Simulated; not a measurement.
# Ge3Pd3La3, PBEsol: a self-consistent calculation at fixed positions

Program: an electronic-structure code (development build), plane waves with its own PAW datasets. The cell is a known structure type with other elements put in, at an estimated volume. It was generated, and needn't be a real material.

## Input

Lengths are in Å, energies in eV and positions fractional. Keys for the starting density, mixing and convergence are left out.

```yaml
crystal:
  lattice:
    - [3.791508, 6.567082, 0.0]
    - [-3.791508, 6.567082, 0.0]
    - [0.0, 0.0, 4.085623]
  atoms:
    - { symbol: Ge, position: [0.3333, 0.3334, 0.0] }
    - { symbol: Ge, position: [0.6667, 0.6666, 0.0] }
    - { symbol: Ge, position: [0.0, 0.0, 0.5] }
    - { symbol: Pd, position: [0.2589, 0.7411, 0.0] }
    - { symbol: Pd, position: [0.7411, 0.0, 0.0] }
    - { symbol: Pd, position: [0.0, 0.2589, 0.0] }
    - { symbol: La, position: [0.5914, 0.4086, 0.5] }
    - { symbol: La, position: [0.4086, 0.0, 0.5] }
    - { symbol: La, position: [0.0, 0.5914, 0.5] }
kpoints:
  mp_grid: { grid: [3, 3, 5], shift: [0.0, 0.0, 0.5] }
magnetization:
  spin_polarized: false
scf:
  occupations: { method: fermi_dirac }
  lower_state_search: "off"
hamiltonian:
  pseudopotentials: { kind: paw }
  xc: pbesol
basis:
  ecutwfc: 420
```

## Result

- Free energy: -51971.4541 eV per cell, -5774.6060 eV per atom (its zero depends on the PAW datasets)
- Energy extrapolated to zero smearing: -51971.3468 eV per cell
- Valence electrons: 129
- k-points at the start of the run: 12
- Spin: not polarised

Electrons near each atom are the smooth valence density's integral over a sphere (radii in Å: Ge 1.40, Pd 1.40, La 1.40). The spheres may overlap, only waves up to 11 Å⁻¹ are summed, and the values aren't ionic charges.

| Atom | Electrons |
|---|---|
| Ge 1 | 13.06 |
| Ge 2 | 13.06 |
| Ge 3 | 12.84 |
| Pd 4 | 17.13 |
| Pd 5 | 17.13 |
| Pd 6 | 17.13 |
| La 7 | 8.27 |
| La 8 | 8.27 |
| La 9 | 8.27 |

Long-wave Fourier components of the smooth valence density, as the integral over the cell of the density times exp(-iG·r), in electrons:

| h k l | d, Å | Re | Im |
|---|---|---|---|
| 0 1 0 | 6.567 | 8.58 | 0.00 |
| 1 0 0 | 6.567 | 8.59 | 0.00 |
| 1 1 0 | 6.567 | 8.59 | 0.00 |
| 0 0 1 | 4.086 | 35.3 | 0.00 |
| 1 -1 0 | 3.792 | 10.7 | 17.5 |
| 1 2 0 | 3.792 | 10.7 | 17.5 |
| 2 1 0 | 3.792 | 10.7 | -17.5 |
| 0 1 1 | 3.469 | -6.05 | 0.00 |
| 0 1 -1 | 3.469 | -6.05 | 0.00 |
| 1 0 1 | 3.469 | -6.04 | 0.00 |
| 1 0 -1 | 3.469 | -6.04 | 0.00 |
| 1 1 1 | 3.469 | -6.04 | 0.00 |
| 1 1 -1 | 3.469 | -6.04 | 0.00 |
| 0 2 0 | 3.284 | -4.06 | 0.00 |

This state isn't known to be the ground state.
